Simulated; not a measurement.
# Tl4N2Se6, BLYP: a self-consistent calculation at fixed positions

Program: an electronic-structure code (development build), plane waves with its own PAW datasets. The cell is a known structure type with other elements put in, at an estimated volume. It was generated, and needn't be a real material.

## Input

Lengths are in Å, energies in eV and positions fractional. Keys for the starting density, mixing and convergence are left out.

```yaml
crystal:
  lattice:
    - [7.889738, 0.0, 0.0]
    - [0.0, 3.75523, 0.0]
    - [-1.329937, 0.0, 10.191224]
  atoms:
    - { symbol: Tl, position: [0.06445, 0.25, 0.65805] }
    - { symbol: Tl, position: [0.93555, 0.75, 0.34195] }
    - { symbol: Tl, position: [0.74973, 0.25, 0.00293] }
    - { symbol: Tl, position: [0.25027, 0.75, 0.99707] }
    - { symbol: "N", position: [0.4096, 0.25, 0.33423] }
    - { symbol: "N", position: [0.5904, 0.75, 0.66577] }
    - { symbol: Se, position: [0.13036, 0.25, 0.19044] }
    - { symbol: Se, position: [0.86964, 0.75, 0.80956] }
    - { symbol: Se, position: [0.45271, 0.25, 0.78917] }
    - { symbol: Se, position: [0.54729, 0.75, 0.21083] }
    - { symbol: Se, position: [0.69076, 0.25, 0.51355] }
    - { symbol: Se, position: [0.30924, 0.75, 0.48645] }
kpoints:
  mp_grid: { grid: [3, 5, 2], shift: [0.5, 0.0, 0.0] }
magnetization:
  spin_polarized: false
scf:
  occupations: { method: methfessel_paxton, width: 0.0738 }
  lower_state_search: "off"
hamiltonian:
  pseudopotentials: { kind: paw }
  xc: blyp
basis:
  ecutwfc: 420
```

## Result

- Free energy: -79531.4905 eV per cell, -6627.6242 eV per atom (its zero depends on the PAW datasets)
- Energy extrapolated to zero smearing: -79531.4910 eV per cell
- Valence electrons: 158
- k-points at the start of the run: 12
- Spin: not polarised

Electrons near each atom are the smooth valence density's integral over a sphere (radii in Å: Tl 1.40, N 1.02, Se 1.40). The spheres may overlap, only waves up to 11 Å⁻¹ are summed, and the values aren't ionic charges.

| Atom | Electrons |
|---|---|
| Tl 1 | 11.21 |
| Tl 2 | 11.21 |
| Tl 3 | 11.19 |
| Tl 4 | 11.19 |
| N 5 | 4.20 |
| N 6 | 4.20 |
| Se 7 | 14.86 |
| Se 8 | 14.86 |
| Se 9 | 14.70 |
| Se 10 | 14.70 |
| Se 11 | 14.62 |
| Se 12 | 14.62 |

Long-wave Fourier components of the smooth valence density, as its integral over the cell times exp(-iG·r), in electrons:

| h k l | d, Å | Re | Im |
|---|---|---|---|
| 0 0 1 | 10.191 | -5.75 | 0.00 |
| 1 0 0 | 7.823 | -5.70 | 0.00 |
| 1 0 -1 | 6.634 | 14.2 | 0.00 |
| 1 0 1 | 5.851 | -6.42 | 0.00 |
| 0 0 2 | 5.096 | -9.54 | 0.00 |
| 1 0 -2 | 4.547 | 3.56 | 0.00 |
| 1 0 2 | 4.037 | -11.0 | 0.00 |
| 2 0 0 | 3.912 | -1.48 | 0.00 |
| 2 0 -1 | 3.821 | 16.3 | 0.00 |
| 0 1 1 | 3.524 | 9.85 | 0.00 |
| 0 1 -1 | 3.524 | -9.85 | 0.00 |
| 2 0 1 | 3.503 | -20.3 | 0.00 |
| 0 0 3 | 3.397 | -21.5 | 0.00 |
| 1 1 0 | 3.385 | 3.44 | 0.00 |

This state isn't known to be the ground state.
